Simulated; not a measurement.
# Ga2Se4Cd, HSE06: a self-consistent calculation at fixed positions

Program: an electronic-structure code (development build), plane waves with its own PAW datasets. The cell is strained, with displaced atoms. It was generated, and needn't be a real material.

## Input

Lengths are in Å, energies in eV and positions fractional. Keys for the starting density, mixing and convergence are left out.

```yaml
crystal:
  lattice:
    - [-0.019046, 5.230574, 0.031326]
    - [5.233809, -0.019046, -0.004006]
    - [2.611257, 2.575462, -5.08171]
  atoms:
    - { symbol: Ga, position: [0.734218, 0.232693, 0.511077] }
    - { symbol: Se, position: [0.367565, 0.446269, 0.734939] }
    - { symbol: Se, position: [0.549077, 0.116984, 0.310742] }
    - { symbol: Se, position: [0.873651, 0.831142, 0.720679] }
    - { symbol: Se, position: [0.163904, 0.677703, 0.251443] }
    - { symbol: Ga, position: [0.500481, 0.559534, 0.991387] }
    - { symbol: Cd, position: [0.033436, 0.019783, 0.961727] }
kpoints:
  mp_grid: { grid: [2, 2, 2], shift: [0, 0, 0] }
magnetization:
  spin_polarized: false
scf:
  occupations: { method: fermi_dirac }
hamiltonian:
  pseudopotentials: { kind: paw }
  xc: hse06
total_charge: -1
basis:
  ecutwfc: 420
```

## Result

The hybrid ran on the mesh above. Its free energy and density were then corrected to a 4×4×4 mesh, by adding the change that a PBE run showed between the two meshes.

- Free energy: -37694.3927 eV per cell, -5384.9132 eV per atom (its zero depends on the PAW datasets)
- Valence electrons: 111
- k-points at the start of the run: 8
- Spin: not polarised

Electrons near each atom are the smooth valence density's integral over a sphere (radii in Å: Ga 1.40, Se 1.40, Cd 1.40). The spheres may overlap, only waves up to 11 Å⁻¹ are summed, and the values aren't ionic charges.

| Atom | Electrons |
|---|---|
| Ga 1 | 12.62 |
| Se 2 | 15.47 |
| Se 3 | 15.40 |
| Se 4 | 15.70 |
| Se 5 | 15.52 |
| Ga 6 | 13.18 |
| Cd 7 | 19.20 |

Long-wave Fourier components of the smooth valence density, as its integral over the cell times exp(-iG·r), in electrons:

| h k l | d, Å | Re | Im |
|---|---|---|---|
| 0 0 1 | 5.095 | 7.50 | 6.13 |
| 1 0 0 | 4.676 | -1.23 | -0.45 |
| 0 1 1 | 4.658 | -1.26 | 8.18 |
| 0 1 0 | 4.653 | 5.47 | 1.43 |
| 1 0 1 | 4.631 | 2.64 | -7.92 |
| 1 -1 0 | 3.713 | 13.5 | -1.14 |
| 1 1 1 | 3.686 | 14.3 | -12.8 |
| 1 -1 -1 | 3.014 | 39.0 | -39.5 |
| 1 1 0 | 2.997 | 31.7 | 33.3 |
| 1 -1 1 | 2.987 | 24.1 | 46.9 |
| 1 1 2 | 2.976 | 26.6 | -38.8 |
| 1 0 -1 | 2.864 | 13.2 | -19.8 |
| 0 1 2 | 2.851 | 14.7 | -6.12 |
| 0 1 -1 | 2.847 | 2.35 | 16.4 |

This state isn't known to be the ground state.
